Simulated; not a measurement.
# CoSrS2, PBE +U with spin-orbit coupling: a self-consistent calculation at fixed positions

Program: an electronic-structure code (development build), plane waves with its own PAW datasets. The cell is a known structure type with other elements put in, at an estimated volume. It was generated, and needn't be a real material.

## Input

Lengths are in Å, energies in eV and positions fractional. Keys for the starting density, mixing and convergence are left out.

```yaml
crystal:
  lattice:
    - [0.0, -1.88229622, 3.11321929]
    - [0.93545344, -3.51569718, 0.0]
    - [7.07421095, 0.0, 0.0]
  atoms:
    - { symbol: Co, position: [0.0, 0.0, 0.0], spin: 3, spin_axis: [0.96303, 0.26938, 0.00189] }
    - { symbol: Sr, position: [0.5, 0.0, 0.5] }
    - { symbol: S, position: [0.264, 0.472, 0.792] }
    - { symbol: S, position: [0.736, 0.528, 0.208] }
kpoints:
  mp_grid: { grid: [6, 6, 3], shift: [0.0, 0.0, 0.0] }
magnetization:
  noncollinear: true
  spin_orbit: true
scf:
  occupations: { method: cold, width: 0.0987 }
hamiltonian:
  pseudopotentials: { kind: paw_fr }
  xc: pbe
  hubbard:
    projectors: all-electron-ortho-atomic
    sites: [{ species: Co, l: d, u_eff: 3.28 }]
basis:
  ecutwfc: 420
```

## Result

- Free energy: -10477.7002 eV per cell, -2619.4250 eV per atom (its zero depends on the PAW datasets)
- Energy extrapolated to zero smearing: -10477.7002 eV per cell
- Valence electrons: 39
- k-points at the start of the run: 56
- Spin: spinor wavefunctions
- Total spin moment of the cell: about (2.1, -1.6, 1.4) μB

Electrons near each atom are the smooth valence density's integral over a sphere (radii in Å: Co 1.39, Sr 1.40, S 1.32). The spheres may overlap, only waves up to 11 Å⁻¹ are summed, and the values aren't ionic charges. The spin moments are the program's own, under a smooth weight round each atom that overlaps its neighbours', so an atom can show some of a neighbour's spin and they needn't add up to the total.

| Atom | Electrons | Spin moment (x, y, z), μB |
|---|---|---|
| Co 1 | 16.10 | 1.69, -1.31, 1.16 |
| Sr 2 | 8.16 | 0.02, -0.02, 0.01 |
| S 3 | 5.46 | 0.10, -0.07, 0.07 |
| S 4 | 5.46 | 0.10, -0.07, 0.07 |

Eigenvalues of the Hubbard occupation matrices (spin and orbital together):

- Co 1 3d: 0.04 0.20 0.21 0.98 0.99 0.99 0.99 0.99 1.00 1.00

Long-wave Fourier components of the smooth valence density, as its integral over the cell times exp(-iG·r), in electrons:

| h k l | d, Å | Re | Im |
|---|---|---|---|
| 0 0 1 | 6.755 | 10.3 | 0.00 |
| 0 0 2 | 3.378 | 12.7 | 0.00 |
| 0 1 1 | 3.113 | 7.31 | 0.00 |
| 1 0 0 | 3.113 | 7.31 | 0.00 |
| 1 1 0 | 3.113 | 7.34 | 0.00 |
| 0 1 0 | 3.009 | 11.8 | 0.00 |
| 1 0 -1 | 3.009 | 11.8 | 0.00 |
| 1 1 1 | 3.009 | 11.8 | 0.00 |
| 0 1 2 | 2.675 | 19.8 | 0.00 |
| 1 0 1 | 2.675 | 19.8 | 0.00 |
| 1 1 -1 | 2.675 | 19.8 | 0.00 |
| 0 1 -1 | 2.487 | 6.16 | 0.00 |
| 1 0 -2 | 2.487 | 6.16 | 0.00 |
| 1 1 2 | 2.487 | 6.24 | 0.00 |

This state isn't known to be the ground state.
